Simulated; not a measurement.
# S4CdZr2, r2SCAN: a self-consistent calculation at fixed positions

Program: an electronic-structure code (development build), plane waves with its own PAW datasets. The cell is a known structure type with other elements put in, at an estimated volume. It was generated, and needn't be a real material.

## Input

Lengths are in Å, energies in eV and positions fractional. Keys for the starting density, mixing and convergence are left out.

```yaml
crystal:
  lattice:
    - [0.0, 5.651289, 0.0]
    - [5.651289, 0.0, 0.0]
    - [2.825645, 2.825645, -5.240951]
  atoms:
    - { symbol: S, position: [0.37, 0.38, 0.74] }
    - { symbol: S, position: [0.62, 0.11, 0.26] }
    - { symbol: S, position: [0.89, 0.88, 0.74] }
    - { symbol: S, position: [0.12, 0.63, 0.26] }
    - { symbol: Cd, position: [0.5, 0.5, 0.0] }
    - { symbol: Zr, position: [0.75, 0.25, 0.5] }
    - { symbol: Zr, position: [0.0, 0.0, 0.0] }
kpoints:
  mp_grid: { grid: [4, 4, 4], shift: [0.0, 0.0, 0.0] }
magnetization:
  spin_polarized: false
scf:
  occupations: { method: fermi_dirac }
  lower_state_search: "off"
hamiltonian:
  pseudopotentials: { kind: paw }
  xc: r2scan
basis:
  ecutwfc: 500
```

## Result

- Free energy: -20288.9512 eV per cell, -2898.4216 eV per atom (its zero depends on the PAW datasets)
- Energy extrapolated to zero smearing: -20288.8604 eV per cell
- Valence electrons: 68
- k-points at the start of the run: 14
- Spin: not polarised

Electrons near each atom are the smooth valence density's integral over a sphere (radii in Å: S 1.32, Cd 1.40, Zr 1.40). The spheres may overlap, only waves up to 11 Å⁻¹ are summed, and the values aren't ionic charges.

| Atom | Electrons |
|---|---|
| S 1 | 5.57 |
| S 2 | 5.57 |
| S 3 | 5.57 |
| S 4 | 5.57 |
| Cd 5 | 18.89 |
| Zr 6 | 10.27 |
| Zr 7 | 10.29 |

Long-wave Fourier components of the smooth valence density, as its integral over the cell times exp(-iG·r), in electrons:

| h k l | d, Å | Re | Im |
|---|---|---|---|
| 0 0 1 | 5.241 | 16.0 | 0.00 |
| 0 1 0 | 4.974 | -7.66 | -8.41 |
| 1 0 0 | 4.974 | -7.66 | 8.41 |
| 0 1 1 | 4.974 | -7.66 | 8.41 |
| 1 0 1 | 4.974 | -7.66 | -8.41 |
| 1 1 1 | 3.996 | 15.6 | 0.00 |
| 1 -1 0 | 3.996 | 15.6 | 0.00 |
| 1 1 0 | 3.178 | 26.5 | 11.8 |
| 1 1 2 | 3.178 | 26.5 | -11.8 |
| 1 -1 1 | 3.178 | 26.5 | 11.8 |
| 1 -1 -1 | 3.178 | 26.5 | -11.8 |
| 0 1 -1 | 2.972 | -7.78 | 6.00 |
| 1 0 -1 | 2.972 | -7.78 | -6.00 |
| 0 1 2 | 2.972 | -7.78 | -6.00 |

This state isn't known to be the ground state.
